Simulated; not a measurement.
# Ga2H4Tl2, PBE0: a self-consistent calculation at fixed positions

Program: an electronic-structure code (development build), plane waves with its own PAW datasets. The cell is a known structure type with other elements put in, at an estimated volume. It was generated, and needn't be a real material.

## Input

Lengths are in Å, energies in eV and positions fractional. Keys for the starting density, mixing and convergence are left out.

```yaml
crystal:
  lattice:
    - [0.0, 0.0, 5.494883]
    - [3.37337, -3.37337, 2.747442]
    - [3.37337, 3.37337, -2.747442]
  atoms:
    - { symbol: Ga, position: [0.75, 0.5, 0.5] }
    - { symbol: Ga, position: [0.25, 0.5, 0.5] }
    - { symbol: H, position: [0.67, 0.5, 0.84] }
    - { symbol: H, position: [0.17, 0.16, 0.5] }
    - { symbol: H, position: [0.33, 0.5, 0.16] }
    - { symbol: H, position: [0.83, 0.84, 0.5] }
    - { symbol: Tl, position: [0.25, 0.0, 0.0] }
    - { symbol: Tl, position: [0.75, 0.0, 0.0] }
kpoints:
  mp_grid: { grid: [3, 2, 2], shift: [0, 0, 0] }
magnetization:
  spin_polarized: false
scf:
  occupations: { method: fermi_dirac }
hamiltonian:
  pseudopotentials: { kind: paw }
  xc: pbe0
basis:
  ecutwfc: 420
```

## Result

The hybrid ran on the mesh above. Its free energy and density were then corrected to a 4×4×4 mesh, by adding the change that a PBE run showed between the two meshes.

- Free energy: -30514.3917 eV per cell, -3814.2990 eV per atom (its zero depends on the PAW datasets)
- Valence electrons: 56
- k-points at the start of the run: 6
- Spin: not polarised

Electrons near each atom are the smooth valence density's integral over a sphere (radii in Å: Ga 1.40, H 0.66, Tl 1.40). The spheres may overlap, only waves up to 11 Å⁻¹ are summed, and the values aren't ionic charges.

| Atom | Electrons |
|---|---|
| Ga 1 | 11.79 |
| Ga 2 | 11.79 |
| H 3 | 0.54 |
| H 4 | 0.54 |
| H 5 | 0.54 |
| H 6 | 0.54 |
| Tl 7 | 11.30 |
| Tl 8 | 11.30 |

Long-wave Fourier components of the smooth valence density, as its integral over the cell times exp(-iG·r), in electrons:

| h k l | d, Å | Re | Im |
|---|---|---|---|
| 0 1 0 | 4.771 | -3.03 | 0.00 |
| 0 0 1 | 4.771 | -3.03 | 0.00 |
| 0 1 1 | 3.373 | 33.1 | 0.00 |
| 0 1 -1 | 3.373 | 33.1 | 0.00 |
| 2 1 -1 | 2.747 | -27.1 | 0.00 |
| 1 2 0 | 2.645 | -1.79 | 0.00 |
| 1 0 1 | 2.645 | -1.80 | 0.00 |
| 1 1 1 | 2.645 | 1.78 | 0.00 |
| 1 2 -1 | 2.645 | 1.80 | 0.00 |
| 1 -1 0 | 2.645 | 1.80 | 0.00 |
| 1 -1 -1 | 2.645 | -1.78 | 0.00 |
| 1 0 -2 | 2.645 | 1.79 | 0.00 |
| 1 1 -2 | 2.645 | -1.80 | 0.00 |
| 0 2 0 | 2.385 | 26.8 | 0.00 |

This state isn't known to be the ground state.
